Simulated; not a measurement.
# Pr2Pd6, a composed functional +U: a self-consistent calculation at fixed positions

Program: an electronic-structure code (development build), plane waves with its own PAW datasets. The cell is a slab in vacuum. It was generated, and needn't be a real material.

## Input

Lengths are in Å, energies in eV and positions fractional. Keys for the starting density, mixing and convergence are left out.

```yaml
crystal:
  lattice:
    - [4.030706, 0.0, 0.0]
    - [0.024553, 5.752474, 0.0]
    - [0.0, 0.0, 21.34224886]
  atoms:
    - { symbol: Pr, position: [0.996103, 0.872501, 0.39896424] }
    - { symbol: Pr, position: [0.004018, 0.364553, 0.5343865] }
    - { symbol: Pd, position: [0.492155, 0.119122, 0.46704651] }
    - { symbol: Pd, position: [0.532713, 0.632921, 0.59754285] }
    - { symbol: Pd, position: [0.991752, 0.390222, 0.39827106] }
    - { symbol: Pd, position: [0.996497, 0.867535, 0.53327676] }
    - { symbol: Pd, position: [0.498692, 0.636506, 0.46408065] }
    - { symbol: Pd, position: [0.484354, 0.115898, 0.60172894] }
kpoints:
  mp_grid: { grid: [5, 3, 1], shift: [0.0, 0.0, 0.0] }
magnetization:
  spin_polarized: false
scf:
  occupations: { method: fermi_dirac }
hamiltonian:
  pseudopotentials: { kind: paw }
  xc: { exchange: { rpw86: 0.57, slater: 0.43 }, correlation: pbesol }
  hubbard:
    projectors: all-electron-ortho-atomic
    sites: [{ species: Pr, l: f, u_eff: 6.91 }]
efield:
  axis: 3
  dipole_correction: true
  amplitude: -0.18
basis:
  ecutwfc: 420
```

## Result

- Free energy: -55318.4589 eV per cell, -6914.8074 eV per atom (its zero depends on the PAW datasets)
- Energy extrapolated to zero smearing: -55318.3966 eV per cell
- Valence electrons: 134
- k-points at the start of the run: 8
- Spin: not polarised

Electrons near each atom are the smooth valence density's integral over a sphere (radii in Å: Pr 1.40, Pd 1.40). The spheres may overlap, only waves up to 11 Å⁻¹ are summed, and the values aren't ionic charges.

| Atom | Electrons |
|---|---|
| Pr 1 | 10.53 |
| Pr 2 | 10.62 |
| Pd 3 | 17.42 |
| Pd 4 | 17.23 |
| Pd 5 | 17.25 |
| Pd 6 | 17.40 |
| Pd 7 | 17.44 |
| Pd 8 | 17.21 |

Eigenvalues of the Hubbard occupation matrices (for one spin):

- Pr 1 4f: 0.01 0.01 0.01 0.01 0.01 0.02 0.99
- Pr 2 4f: 0.01 0.01 0.01 0.01 0.01 0.02 1.00

Long-wave Fourier components of the smooth valence density, as its integral over the cell times exp(-iG·r), in electrons:

| h k l | d, Å | Re | Im |
|---|---|---|---|
| 0 0 1 | 21.342 | -118 | 1.56 |
| 0 0 2 | 10.671 | 77.7 | -2.41 |
| 0 0 3 | 7.114 | -29.4 | 1.85 |
| 0 1 0 | 5.753 | 1.06 | 3.55 |
| 0 1 1 | 5.554 | -4.52 | 1.02 |
| 0 1 -1 | 5.554 | 1.02 | -9.01 |
| 0 0 4 | 5.336 | -9.00 | 0.51 |
| 0 1 2 | 5.064 | 8.37 | -2.98 |
| 0 1 -2 | 5.064 | -1.27 | 13.1 |
| 0 1 3 | 4.473 | -11.3 | 2.05 |
| 0 1 -3 | 4.473 | -0.11 | -13.9 |
| 0 0 5 | 4.268 | 26.9 | -4.29 |
| 1 0 0 | 4.031 | -12.2 | 1.70 |
| 1 0 1 | 3.961 | 10.5 | -19.5 |

This state isn't known to be the ground state.
